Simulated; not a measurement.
# W2Ti2As2, a composed functional: a self-consistent calculation at fixed positions

Program: an electronic-structure code (development build), plane waves with its own PAW datasets. The cell is a known structure type with other elements put in, at an estimated volume. It was generated, and needn't be a real material.

## Input

Lengths are in Å, energies in eV and positions fractional. Keys for the starting density, mixing and convergence are left out.

```yaml
crystal:
  lattice:
    - [0.0, 3.748334, 0.0]
    - [3.748334, 0.0, 0.0]
    - [1.874167, 1.874167, -7.314231]
  atoms:
    - { symbol: W, position: [0.32097, 0.32097, 0.35806] }
    - { symbol: W, position: [0.67903, 0.67903, 0.64194] }
    - { symbol: Ti, position: [0.5, 0.0, 0.0] }
    - { symbol: Ti, position: [0.0, 0.5, 0.0] }
    - { symbol: As, position: [0.13029, 0.13029, 0.73942] }
    - { symbol: As, position: [0.86971, 0.86971, 0.26058] }
kpoints:
  mp_grid: { grid: [3, 3, 2], shift: [0, 0, 0] }
magnetization:
  spin_polarized: false
scf:
  occupations: { method: fermi_dirac, width: 0.145 }
hamiltonian:
  pseudopotentials: { kind: paw }
  xc: { preset: r2scan0, exx: 0.302 }
basis:
  ecutwfc: 500
```

## Result

The hybrid ran on the mesh above. Its free energy and density were then corrected to a 5×5×3 mesh, by adding the change that an r2SCAN run showed between the two meshes.

- Free energy: -35516.1041 eV per cell, -5919.3507 eV per atom (its zero depends on the PAW datasets)
- Valence electrons: 82
- k-points at the start of the run: 8
- Spin: not polarised

Electrons near each atom are the smooth valence density's integral over a sphere (radii in Å: W 1.40, Ti 1.40, As 1.40). The spheres may overlap, only waves up to 11 Å⁻¹ are summed, and the values aren't ionic charges.

| Atom | Electrons |
|---|---|
| W 1 | 12.08 |
| W 2 | 12.08 |
| Ti 3 | 11.10 |
| Ti 4 | 11.10 |
| As 5 | 14.44 |
| As 6 | 14.44 |

Long-wave Fourier components of the smooth valence density, as its integral over the cell times exp(-iG·r), in electrons:

| h k l | d, Å | Re | Im |
|---|---|---|---|
| 0 0 1 | 7.314 | 4.40 | 0.00 |
| 0 0 2 | 3.657 | -9.18 | 0.00 |
| 0 1 0 | 3.631 | 7.66 | 0.00 |
| 0 1 1 | 3.631 | 7.66 | 0.00 |
| 1 0 0 | 3.631 | 7.66 | 0.00 |
| 1 0 1 | 3.631 | 7.66 | 0.00 |
| 0 1 2 | 2.972 | -1.50 | 0.00 |
| 0 1 -1 | 2.972 | -1.51 | 0.00 |
| 1 0 2 | 2.972 | -1.50 | 0.00 |
| 1 0 -1 | 2.972 | -1.51 | 0.00 |
| 1 1 1 | 2.651 | 17.9 | 0.00 |
| 1 -1 0 | 2.651 | 17.9 | 0.00 |
| 1 1 0 | 2.492 | -20.4 | 0.00 |
| 1 1 2 | 2.492 | -20.4 | 0.00 |

This state isn't known to be the ground state.
